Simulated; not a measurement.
# Cl2GaLi, HSE06: a self-consistent calculation at fixed positions

Program: an electronic-structure code (development build), plane waves with its own PAW datasets. The cell is a known structure type with other elements put in, at an estimated volume. It was generated, and needn't be a real material.

## Input

Lengths are in Å, energies in eV and positions fractional. Keys for the starting density, mixing and convergence are left out.

```yaml
crystal:
  lattice:
    - [3.649901, 0.0, 0.0]
    - [-1.82495, 3.160907, 0.0]
    - [-1.82495, 1.053636, 6.045348]
  atoms:
    - { symbol: Cl, position: [0.2417, 0.7583, 0.7251] }
    - { symbol: Cl, position: [0.7583, 0.2417, 0.2749] }
    - { symbol: Ga, position: [0.5, 0.5, 0.5] }
    - { symbol: Li, position: [0.0, 0.0, 0.0] }
kpoints:
  mp_grid: { grid: [4, 4, 2], shift: [0, 0, 0] }
magnetization:
  spin_polarized: false
scf:
  occupations: { method: cold, width: 0.0799 }
hamiltonian:
  pseudopotentials: { kind: paw }
  xc: hse06
basis:
  ecutwfc: 420
```

## Result

The hybrid ran on the mesh above. Its free energy and density were then corrected to a 6×6×3 mesh, by adding the change that a PBE run showed between the two meshes.

- Free energy: -6151.2776 eV per cell, -1537.8194 eV per atom (its zero depends on the PAW datasets)
- Valence electrons: 30
- k-points at the start of the run: 14
- Spin: not polarised

Electrons near each atom are the smooth valence density's integral over a sphere (radii in Å: Cl 1.28, Ga 1.40, Li 1.40). The spheres may overlap, only waves up to 11 Å⁻¹ are summed, and the values aren't ionic charges.

| Atom | Electrons |
|---|---|
| Cl 1 | 6.36 |
| Cl 2 | 6.36 |
| Ga 3 | 12.07 |
| Li 4 | 2.47 |

Long-wave Fourier components of the smooth valence density, as its integral over the cell times exp(-iG·r), in electrons:

| h k l | d, Å | Re | Im |
|---|---|---|---|
| 0 0 1 | 6.045 | -11.0 | 0.00 |
| 0 1 0 | 3.114 | -7.08 | 0.00 |
| 1 0 0 | 3.114 | -7.08 | 0.00 |
| 1 -1 -1 | 3.114 | -7.08 | 0.00 |
| 0 0 2 | 3.023 | 4.13 | 0.00 |
| 0 1 1 | 2.985 | 3.94 | 0.00 |
| 1 0 -1 | 2.985 | 3.94 | 0.00 |
| 1 -1 0 | 2.985 | 3.94 | 0.00 |
| 0 1 -1 | 2.593 | 15.5 | 0.00 |
| 1 -1 -2 | 2.593 | 15.5 | 0.00 |
| 1 0 1 | 2.593 | 15.5 | 0.00 |
| 0 1 2 | 2.383 | -5.18 | 0.00 |
| 1 0 -2 | 2.383 | -5.18 | 0.00 |
| 1 -1 1 | 2.383 | -5.18 | 0.00 |

This state isn't known to be the ground state.
